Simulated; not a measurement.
# Sb4Os2, PBE: a self-consistent calculation at fixed positions

Program: an electronic-structure code (development build), plane waves with its own PAW datasets. The cell is strained, with displaced atoms. It was generated, and needn't be a real material.

## Input

Lengths are in Å, energies in eV and positions fractional. Keys for the starting density, mixing and convergence are left out.

```yaml
crystal:
  lattice:
    - [5.732149, 0.073512, -0.055225]
    - [0.082726, 6.472099, 0.0537]
    - [-0.029854, 0.025797, 3.061683]
  atoms:
    - { symbol: Sb, position: [0.182905, 0.339824, 0.945858] }
    - { symbol: Sb, position: [0.821081, 0.644656, 0.969775] }
    - { symbol: Sb, position: [0.700317, 0.155034, 0.526827] }
    - { symbol: Sb, position: [0.319301, 0.851384, 0.506133] }
    - { symbol: Os, position: [0.008904, 0.989695, 0.953864] }
    - { symbol: Os, position: [0.503547, 0.500379, 0.498188] }
kpoints:
  mp_grid: { grid: [3, 3, 6], shift: [0.5, 0.0, 0.5] }
magnetization:
  spin_polarized: false
scf:
  occupations: { method: fermi_dirac }
  lower_state_search: "off"
hamiltonian:
  pseudopotentials: { kind: paw }
  xc: pbe
basis:
  ecutwfc: 420
```

## Result

- Free energy: -48704.7050 eV per cell, -8117.4508 eV per atom (its zero depends on the PAW datasets)
- Energy extrapolated to zero smearing: -48704.7008 eV per cell
- Valence electrons: 92
- k-points at the start of the run: 27
- Spin: not polarised

Electrons near each atom are the smooth valence density's integral over a sphere (radii in Å: Sb 1.40, Os 1.40). The spheres may overlap, only waves up to 11 Å⁻¹ are summed, and the values aren't ionic charges.

| Atom | Electrons |
|---|---|
| Sb 1 | 13.46 |
| Sb 2 | 13.49 |
| Sb 3 | 13.54 |
| Sb 4 | 13.58 |
| Os 5 | 15.50 |
| Os 6 | 15.34 |

Long-wave Fourier components of the smooth valence density, as its integral over the cell times exp(-iG·r), in electrons:

| h k l | d, Å | Re | Im |
|---|---|---|---|
| 0 1 0 | 6.470 | 0.07 | -0.08 |
| 1 0 0 | 5.730 | 1.38 | -0.03 |
| 1 1 0 | 4.346 | 14.4 | -2.01 |
| 1 -1 0 | 4.236 | 13.3 | -1.47 |
| 0 2 0 | 3.235 | 7.07 | 0.86 |
| 0 0 1 | 3.061 | -0.94 | 9.21 |
| 2 0 0 | 2.865 | -6.13 | 0.43 |
| 1 2 0 | 2.849 | 28.8 | 0.17 |
| 1 -2 0 | 2.786 | -29.0 | 0.69 |
| 0 1 1 | 2.785 | -0.43 | 1.46 |
| 0 1 -1 | 2.749 | -4.14 | -0.61 |
| 1 0 -1 | 2.722 | 28.6 | -4.40 |
| 1 0 1 | 2.678 | 28.5 | 2.96 |
| 2 1 0 | 2.645 | -19.4 | 2.12 |

This state isn't known to be the ground state.
